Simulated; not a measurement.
# NiCl2, a composed functional: a self-consistent calculation at fixed positions

Program: an electronic-structure code (development build), plane waves with its own PAW datasets. The cell is strained, with displaced atoms. It was generated, and needn't be a real material.

## Input

Lengths are in Å, energies in eV and positions fractional. Keys for the starting density, mixing and convergence are left out.

```yaml
crystal:
  lattice:
    - [-0.031202, -1.922603, 2.887616]
    - [1.055009, -1.524359, -2.850618]
    - [5.155632, 1.549398, 2.772844]
  atoms:
    - { symbol: Ni, position: [0.984019, 0.963824, 0.00323], spin: 2.0 }
    - { symbol: Cl, position: [0.747, 0.263959, 0.75343], spin: 0.0 }
    - { symbol: Cl, position: [0.229565, 0.735017, 0.246611], spin: 0.0 }
kpoints:
  mp_grid: { grid: [4, 4, 2], shift: [0, 0, 0] }
magnetization:
  spin_polarized: true
scf:
  occupations: { method: fermi_dirac, width: 0.0524 }
hamiltonian:
  pseudopotentials: { kind: paw }
  xc:
    exchange: pbe
    correlation: pbe
    exx: { coeff: 0.26, omega: 0.276 }
basis:
  ecutwfc: 420
```

## Result

The hybrid ran on the mesh above. Its free energy and density were then corrected to a 6×6×3 mesh, by adding the change that a PBE run showed between the two meshes.

- Free energy: -8001.3417 eV per cell, -2667.1139 eV per atom (its zero depends on the PAW datasets)
- Valence electrons: 32
- k-points at the start of the run: 20
- Spin: collinear
- Total spin moment of the cell: about 2.0 μB

Electrons near each atom are the smooth valence density's integral over a sphere (radii in Å: Ni 1.38, Cl 1.28). The spheres may overlap, only waves up to 11 Å⁻¹ are summed, and the values aren't ionic charges. The spin moments are the program's own, from other spheres that don't overlap.

| Atom | Electrons | Spin moment, μB |
|---|---|---|
| Ni 1 | 17.09 | 1.69 |
| Cl 2 | 6.25 | 0.13 |
| Cl 3 | 6.27 | 0.12 |

Long-wave Fourier components of the smooth valence density, as its integral over the cell times exp(-iG·r), in electrons:

| h k l | d, Å | Re | Im |
|---|---|---|---|
| 0 0 1 | 5.825 | 16.6 | -0.32 |
| 1 0 0 | 3.062 | 13.9 | 1.38 |
| 0 1 0 | 2.999 | 12.4 | 3.02 |
| 0 0 2 | 2.912 | 6.55 | -0.54 |
| 1 0 1 | 2.888 | 6.55 | 0.57 |
| 1 -1 1 | 2.859 | 13.0 | -1.92 |
| 0 1 -1 | 2.845 | 6.21 | 3.22 |
| 1 -1 0 | 2.814 | 6.57 | -2.12 |
| 1 0 -1 | 2.562 | 17.6 | 1.89 |
| 0 1 1 | 2.518 | 17.1 | 2.55 |
| 1 -1 2 | 2.374 | 16.2 | -1.67 |
| 1 -1 -1 | 2.300 | 11.2 | -1.28 |
| 1 0 2 | 2.282 | 11.0 | 0.65 |
| 0 1 -2 | 2.265 | 11.2 | 3.06 |

This state isn't known to be the ground state.
